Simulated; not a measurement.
# NiGaF6, r2SCAN: a self-consistent calculation at fixed positions

Program: an electronic-structure code (development build), plane waves with its own PAW datasets. The cell is a known structure type with other elements put in, then strained and with its atoms displaced. It was generated, and needn't be a real material.

## Input

Lengths are in Å, energies in eV and positions fractional. Keys for the starting density, mixing and convergence are left out.

```yaml
crystal:
  lattice:
    - [2.582688, 4.318397, 0.014624]
    - [-2.512339, 4.277781, -0.050622]
    - [-2.477689, 1.393878, 4.462803]
  atoms:
    - { symbol: Ni, position: [0.523396, 0.992945, 0.541608] }
    - { symbol: Ga, position: [8.8e-05, 0.019369, 0.019852] }
    - { symbol: F, position: [0.409008, 0.589422, 0.217574] }
    - { symbol: F, position: [0.989574, 0.129949, 0.263645] }
    - { symbol: F, position: [0.845513, 0.729064, 0.271694] }
    - { symbol: F, position: [0.58858, 0.434581, 0.760606] }
    - { symbol: F, position: [0.91819, 0.862625, 0.690329] }
    - { symbol: F, position: [0.211013, 0.182721, 0.770193] }
kpoints:
  mp_grid: { grid: [4, 5, 4], shift: [0.5, 0.0, 0.0] }
magnetization:
  spin_polarized: true
scf:
  occupations: { method: fermi_dirac, width: 0.0364 }
hamiltonian:
  pseudopotentials: { kind: paw }
  xc: r2scan
basis:
  ecutwfc: 500
```

## Result

- Free energy: -14491.2202 eV per cell, -1811.4025 eV per atom (its zero depends on the PAW datasets)
- Energy extrapolated to zero smearing: -14491.2102 eV per cell
- Valence electrons: 73
- k-points at the start of the run: 40
- Spin: collinear
- Total spin moment of the cell: about 3.0 μB

Electrons near each atom are the smooth valence density's integral over a sphere (radii in Å: Ni 1.38, Ga 1.40, F 0.96). The spheres may overlap, only waves up to 11 Å⁻¹ are summed, and the values aren't ionic charges. The spin moments are the program's own, from other spheres that don't overlap.

| Atom | Electrons | Spin moment, μB |
|---|---|---|
| Ni 1 | 16.91 | 1.83 |
| Ga 2 | 13.93 | 0.00 |
| F 3 | 6.67 | 0.16 |
| F 4 | 6.85 | 0.11 |
| F 5 | 6.63 | 0.23 |
| F 6 | 6.69 | 0.10 |
| F 7 | 6.65 | 0.31 |
| F 8 | 6.73 | 0.09 |

Long-wave Fourier components of the smooth valence density, as its integral over the cell times exp(-iG·r), in electrons:

| h k l | d, Å | Re | Im |
|---|---|---|---|
| 0 0 1 | 4.500 | -5.49 | 2.32 |
| 1 0 0 | 4.217 | 1.54 | 4.69 |
| 0 1 1 | 4.109 | 1.15 | 0.62 |
| 1 1 0 | 4.105 | 3.03 | 0.20 |
| 0 1 0 | 3.702 | 23.0 | 0.87 |
| 1 0 -1 | 3.664 | 17.8 | 3.10 |
| 1 1 1 | 3.611 | 21.4 | -12.8 |
| 1 0 1 | 2.704 | 18.2 | -11.5 |
| 1 1 -1 | 2.666 | 23.5 | 2.03 |
| 0 1 2 | 2.633 | 24.5 | -9.00 |
| 1 -1 -1 | 2.547 | 7.53 | 0.99 |
| 2 1 0 | 2.515 | 6.12 | -1.46 |
| 1 2 1 | 2.480 | 7.32 | -12.5 |
| 0 1 -1 | 2.322 | -11.7 | -6.95 |

This state isn't known to be the ground state.
